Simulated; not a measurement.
# SiCs2F6, PBE: a self-consistent calculation at fixed positions

Program: an electronic-structure code (development build), plane waves with its own PAW datasets. The cell is strained, with displaced atoms. It was generated, and needn't be a real material.

## Input

Lengths are in Å, energies in eV and positions fractional. Keys for the starting density, mixing and convergence are left out.

```yaml
crystal:
  lattice:
    - [0.027969, 4.422095, 4.360951]
    - [4.588646, -0.046172, 4.435092]
    - [4.59607, 4.50366, -0.053596]
  atoms:
    - { symbol: Si, position: [0.008871, 0.993294, 0.001333], spin: 0.1111 }
    - { symbol: Cs, position: [0.243706, 0.253799, 0.241033], spin: 0.1111 }
    - { symbol: Cs, position: [0.757766, 0.756225, 0.743767], spin: 0.1111 }
    - { symbol: F, position: [0.79059, 0.200316, 0.223007], spin: 0.1111 }
    - { symbol: F, position: [0.205744, 0.806135, 0.201326], spin: 0.1111 }
    - { symbol: F, position: [0.200929, 0.795825, 0.788668], spin: 0.1111 }
    - { symbol: F, position: [0.781053, 0.221144, 0.790466], spin: 0.1111 }
    - { symbol: F, position: [0.208738, 0.201459, 0.795834], spin: 0.1111 }
    - { symbol: F, position: [0.781433, 0.806114, 0.214871], spin: 0.1111 }
kpoints:
  mp_grid: { grid: [4, 4, 4], shift: [0.5, 0.5, 0.0] }
magnetization:
  spin_polarized: true
scf:
  occupations: { method: fermi_dirac, width: 0.077 }
hamiltonian:
  pseudopotentials: { kind: paw }
  xc: pbe
basis:
  ecutwfc: 420
total_charge: -1.0
```

## Result

- Free energy: -16830.5778 eV per cell, -1870.0642 eV per atom (its zero depends on the PAW datasets)
- Energy extrapolated to zero smearing: -16830.5555 eV per cell
- Valence electrons: 65
- k-points at the start of the run: 32
- Spin: collinear, with every site's spin moment under 0.01 μB

Electrons near each atom are the smooth valence density's integral over a sphere (radii in Å: Si 1.40, Cs 1.40, F 0.96). The spheres may overlap, only waves up to 11 Å⁻¹ are summed, and the values aren't ionic charges.

| Atom | Electrons |
|---|---|
| Si 1 | 4.96 |
| Cs 2 | 6.73 |
| Cs 3 | 6.73 |
| F 4 | 6.71 |
| F 5 | 6.75 |
| F 6 | 6.72 |
| F 7 | 6.70 |
| F 8 | 6.74 |
| F 9 | 6.73 |

Long-wave Fourier components of the smooth valence density, as its integral over the cell times exp(-iG·r), in electrons:

| h k l | d, Å | Re | Im |
|---|---|---|---|
| 0 0 1 | 5.246 | 12.0 | -0.10 |
| 0 1 0 | 5.235 | 13.9 | -0.33 |
| 1 1 1 | 5.161 | 11.6 | -0.17 |
| 1 0 0 | 5.119 | 12.4 | 0.29 |
| 0 1 1 | 4.578 | 5.61 | -1.34 |
| 1 0 1 | 4.484 | 5.86 | -1.46 |
| 1 1 0 | 4.423 | 6.20 | 0.21 |
| 1 1 2 | 3.216 | -0.96 | -0.01 |
| 0 1 -1 | 3.195 | -0.01 | 1.04 |
| 1 -1 0 | 3.191 | -0.31 | -0.68 |
| 1 2 1 | 3.189 | 0.08 | -0.98 |
| 1 0 -1 | 3.174 | -0.97 | -1.49 |
| 2 1 1 | 3.105 | -1.00 | 0.04 |
| 0 1 2 | 2.756 | -1.40 | 0.18 |

This state isn't known to be the ground state.
